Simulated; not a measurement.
# Cu2Bi2Ba2, r2SCAN0: a self-consistent calculation at fixed positions

Program: an electronic-structure code (development build), plane waves with its own PAW datasets. The cell matches entry 1527798 of the Crystallography Open Database, at 0.993 times its volume per atom.

## Input

Lengths are in Å, energies in eV and positions fractional. Keys for the starting density, mixing and convergence are left out.

```yaml
crystal:
  lattice:
    - [4.714514, 0.0, 0.0]
    - [-2.357257, 4.082893, 0.0]
    - [0.0, 0.0, 9.415063]
  atoms:
    - { symbol: Cu, position: [0.3333, 0.6667, 0.75], spin: 1.0 }
    - { symbol: Cu, position: [0.6666, 0.3333, 0.25], spin: 1.0 }
    - { symbol: Bi, position: [0.3333, 0.6667, 0.25] }
    - { symbol: Bi, position: [0.6666, 0.3333, 0.75] }
    - { symbol: Ba, position: [0.0, 0.0, 0.0] }
    - { symbol: Ba, position: [0.0, 0.0, 0.5] }
kpoints:
  mp_grid: { grid: [3, 3, 1], shift: [0, 0, 0] }
magnetization:
  spin_polarized: true
scf:
  occupations: { method: cold, width: 0.0542 }
hamiltonian:
  pseudopotentials: { kind: paw }
  xc: r2scan0
basis:
  ecutwfc: 500
```

## Result

The hybrid ran on the mesh above. Its free energy and density were then corrected to a 5×5×2 mesh, by adding the change that an r2SCAN run showed between the two meshes.

- Free energy: -50009.3648 eV per cell, -8334.8941 eV per atom (its zero depends on the PAW datasets)
- Valence electrons: 88
- k-points at the start of the run: 4
- Spin: collinear, with every site's spin moment under 0.01 μB

Electrons near each atom are the smooth valence density's integral over a sphere (radii in Å: Cu 1.40, Bi 1.40, Ba 1.40). The spheres may overlap, only waves up to 11 Å⁻¹ are summed, and the values aren't ionic charges.

| Atom | Electrons |
|---|---|
| Cu 1 | 18.45 |
| Cu 2 | 18.45 |
| Bi 3 | 13.06 |
| Bi 4 | 13.06 |
| Ba 5 | 7.37 |
| Ba 6 | 7.37 |

Long-wave Fourier components of the smooth valence density, as the integral over the cell of the density times exp(-iG·r), in electrons:

| h k l | d, Å | Re | Im |
|---|---|---|---|
| 0 0 2 | 4.707 | -44.6 | 0.00 |
| 0 1 0 | 4.083 | -16.3 | 0.00 |
| 1 0 0 | 4.083 | -16.3 | -0.01 |
| 1 -1 0 | 4.083 | -16.3 | -0.01 |
| 0 1 1 | 3.746 | -10.6 | 0.00 |
| 0 1 -1 | 3.746 | 10.6 | 0.00 |
| 1 0 1 | 3.746 | 10.6 | 0.00 |
| 1 0 -1 | 3.746 | -10.6 | 0.00 |
| 1 -1 1 | 3.746 | -10.6 | 0.00 |
| 1 -1 -1 | 3.746 | 10.6 | 0.00 |
| 0 1 2 | 3.084 | 30.1 | 0.00 |
| 0 1 -2 | 3.084 | 30.1 | 0.00 |
| 1 0 2 | 3.084 | 30.1 | 0.01 |
| 1 0 -2 | 3.084 | 30.1 | 0.01 |

This state isn't known to be the ground state.
